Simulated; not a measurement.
# H4Pb2Cd2, Hartree-Fock: a self-consistent calculation at fixed positions

Program: an electronic-structure code (development build), plane waves with its own PAW datasets. The cell is a known structure type with other elements put in, at an estimated volume. It was generated, and needn't be a real material.

## Input

Lengths are in Å, energies in eV and positions fractional. Keys for the starting density, mixing and convergence are left out.

```yaml
crystal:
  lattice:
    - [5.743529, 0.0, 0.0]
    - [-0.70329, 5.686789, 0.0]
    - [0.0, 0.0, 3.458561]
  atoms:
    - { symbol: H, position: [0.0, 0.0, 0.0] }
    - { symbol: Pb, position: [0.274, 0.231, 0.5] }
    - { symbol: Pb, position: [0.726, 0.769, 0.5] }
    - { symbol: H, position: [0.5, 0.0, 0.0] }
    - { symbol: H, position: [0.0, 0.5, 0.5] }
    - { symbol: H, position: [0.5, 0.5, 0.0] }
    - { symbol: Cd, position: [0.2, 0.736, 0.0] }
    - { symbol: Cd, position: [0.8, 0.264, 0.0] }
kpoints:
  mp_grid: { grid: [2, 2, 4], shift: [0, 0, 0] }
magnetization:
  spin_polarized: false
scf:
  occupations: { method: fermi_dirac, width: 0.0134 }
hamiltonian:
  pseudopotentials: { kind: paw }
  xc: hf
basis:
  ecutwfc: 420
```

## Result

The hybrid ran on the mesh above. Its free energy and density were then corrected to a 3×3×5 mesh, by adding the change that a PBE run showed between the two meshes.

- Free energy: -39990.2082 eV per cell, -4998.7760 eV per atom (its zero depends on the PAW datasets)
- Valence electrons: 72
- k-points at the start of the run: 12
- Spin: not polarised

Electrons near each atom are the smooth valence density's integral over a sphere (radii in Å: H 0.66, Pb 1.40, Cd 1.40). The spheres may overlap, only waves up to 11 Å⁻¹ are summed, and the values aren't ionic charges.

| Atom | Electrons |
|---|---|
| H 1 | 0.65 |
| Pb 2 | 11.91 |
| Pb 3 | 11.91 |
| H 4 | 0.61 |
| H 5 | 0.60 |
| H 6 | 0.58 |
| Cd 7 | 18.75 |
| Cd 8 | 18.75 |

Long-wave Fourier components of the smooth valence density, as its integral over the cell times exp(-iG·r), in electrons:

| h k l | d, Å | Re | Im |
|---|---|---|---|
| 1 0 0 | 5.700 | 7.43 | 0.00 |
| 0 1 0 | 5.687 | -0.38 | 0.00 |
| 1 -1 0 | 4.298 | -12.4 | 0.00 |
| 1 1 0 | 3.799 | 10.0 | 0.00 |
| 0 0 1 | 3.459 | 14.0 | 0.00 |
| 1 0 1 | 2.957 | 9.08 | 0.00 |
| 1 0 -1 | 2.957 | 9.08 | 0.00 |
| 0 1 1 | 2.955 | -2.67 | 0.00 |
| 0 1 -1 | 2.955 | -2.67 | 0.00 |
| 2 0 0 | 2.850 | -31.9 | 0.00 |
| 0 2 0 | 2.843 | -36.6 | 0.00 |
| 1 -1 1 | 2.695 | -35.8 | 0.00 |
| 1 -1 -1 | 2.695 | -35.8 | 0.00 |
| 2 -1 0 | 2.683 | -18.1 | 0.00 |

This state isn't known to be the ground state.
